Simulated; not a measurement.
# GaMn3N, HSE06: a self-consistent calculation at fixed positions

Program: an electronic-structure code (development build), plane waves with its own PAW datasets. The cell matches entry 1009074 of the Crystallography Open Database, at 1.022 times its volume per atom.

## Input

Lengths are in Å, energies in eV and positions fractional. Keys for the starting density, mixing and convergence are left out.

```yaml
crystal:
  lattice:
    - [3.925982, 0.0, 0.0]
    - [0.0, 3.925982, 0.0]
    - [0.0, 0.0, 3.925982]
  atoms:
    - { symbol: Ga, position: [0.0, 0.0, 0.0], spin: 0.0 }
    - { symbol: Mn, position: [0.0, 0.5, 0.5], spin: 4.5 }
    - { symbol: Mn, position: [0.5, 0.0, 0.5], spin: -4.5 }
    - { symbol: Mn, position: [0.5, 0.5, 0.0], spin: 4.5 }
    - { symbol: "N", position: [0.5, 0.5, 0.5], spin: 0.0 }
kpoints:
  mp_grid: { grid: [5, 5, 5], shift: [0, 0, 0] }
magnetization:
  spin_polarized: true
scf:
  occupations: { method: gaussian, width: 0.0117 }
hamiltonian:
  pseudopotentials: { kind: paw }
  xc: hse06
basis:
  ecutwfc: 420
```

## Result

- Free energy: -15862.4899 eV per cell, -3172.4980 eV per atom (its zero depends on the PAW datasets)
- Energy extrapolated to zero smearing: -15862.4899 eV per cell
- Valence electrons: 63
- k-points at the start of the run: 18
- Spin: collinear
- Total spin moment of the cell: about 3.7 μB

Electrons near each atom are the smooth valence density's integral over a sphere (radii in Å: Ga 1.40, Mn 1.40, N 1.02). The spheres may overlap, only waves up to 11 Å⁻¹ are summed, and the values aren't ionic charges. The spin moments are the program's own, from other spheres that don't overlap.

| Atom | Electrons | Spin moment, μB |
|---|---|---|
| Ga 1 | 12.25 | -0.10 |
| Mn 2 | 14.80 | 3.38 |
| Mn 3 | 14.82 | -3.38 |
| Mn 4 | 14.80 | 3.38 |
| N 5 | 5.25 | -0.03 |

Long-wave Fourier components of the smooth valence density, as its integral over the cell times exp(-iG·r), in electrons:

| h k l | d, Å | Re | Im |
|---|---|---|---|
| 0 0 1 | 3.926 | -5.50 | 0.00 |
| 0 1 0 | 3.926 | -5.43 | 0.00 |
| 1 0 0 | 3.926 | -5.50 | 0.00 |
| 0 1 1 | 2.776 | 2.03 | 0.00 |
| 0 1 -1 | 2.776 | 2.03 | 0.00 |
| 1 0 1 | 2.776 | 2.00 | 0.00 |
| 1 0 -1 | 2.776 | 2.00 | 0.00 |
| 1 1 0 | 2.776 | 2.03 | 0.00 |
| 1 -1 0 | 2.776 | 2.03 | 0.00 |
| 1 1 1 | 2.267 | 30.3 | 0.00 |
| 1 1 -1 | 2.267 | 30.3 | 0.00 |
| 1 -1 1 | 2.267 | 30.3 | 0.00 |
| 1 -1 -1 | 2.267 | 30.3 | 0.00 |
| 0 0 2 | 1.963 | 31.1 | 0.00 |

This state isn't known to be the ground state.
